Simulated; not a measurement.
# CdBa2, PBEsol: a self-consistent calculation at fixed positions

Program: an electronic-structure code (development build), plane waves with its own PAW datasets. The cell is strained, with displaced atoms. It was generated, and needn't be a real material.

## Input

Lengths are in Å, energies in eV and positions fractional. Keys for the starting density, mixing and convergence are left out.

```yaml
crystal:
  lattice:
    - [0.043396, 4.201107, -0.117802]
    - [4.413537, 0.043396, -0.014587]
    - [2.254416, 2.331824, -7.580297]
  atoms:
    - { symbol: Cd, position: [0.996369, 0.000261, 0.997947] }
    - { symbol: Ba, position: [0.390604, 0.384055, 0.282639] }
    - { symbol: Ba, position: [0.611992, 0.638654, 0.738603] }
kpoints:
  mp_grid: { grid: [5, 4, 3], shift: [0.0, 0.0, 0.5] }
magnetization:
  spin_polarized: false
scf:
  occupations: { method: fermi_dirac, width: 0.0256 }
  lower_state_search: "off"
hamiltonian:
  pseudopotentials: { kind: paw }
  xc: pbesol
basis:
  ecutwfc: 420
```

## Result

- Free energy: -19909.8273 eV per cell, -6636.6091 eV per atom (its zero depends on the PAW datasets)
- Energy extrapolated to zero smearing: -19909.8231 eV per cell
- Valence electrons: 40
- k-points at the start of the run: 31
- Spin: not polarised

Electrons near each atom are the smooth valence density's integral over a sphere (radii in Å: Cd 1.40, Ba 1.40). The spheres may overlap, only waves up to 11 Å⁻¹ are summed, and the values aren't ionic charges.

| Atom | Electrons |
|---|---|
| Cd 1 | 18.70 |
| Ba 2 | 7.33 |
| Ba 3 | 7.34 |

Long-wave Fourier components of the smooth valence density, as its integral over the cell times exp(-iG·r), in electrons:

| h k l | d, Å | Re | Im |
|---|---|---|---|
| 0 0 1 | 7.505 | 16.5 | 0.40 |
| 0 1 1 | 4.240 | 9.54 | 1.11 |
| 0 1 0 | 4.227 | 8.62 | 0.51 |
| 1 0 1 | 4.100 | 10.4 | 0.98 |
| 1 0 0 | 3.983 | 7.97 | 0.42 |
| 0 0 2 | 3.753 | 6.23 | 1.60 |
| 0 1 2 | 3.319 | 21.1 | -1.07 |
| 1 0 2 | 3.307 | 21.4 | -0.32 |
| 0 1 -1 | 3.300 | 20.6 | -0.22 |
| 1 0 -1 | 3.130 | 19.2 | 0.45 |
| 1 1 1 | 3.071 | 20.5 | -0.55 |
| 1 -1 0 | 3.011 | 20.3 | 0.75 |
| 1 1 2 | 2.888 | 10.8 | 1.10 |
| 1 -1 1 | 2.830 | 11.3 | 0.49 |

This state isn't known to be the ground state.
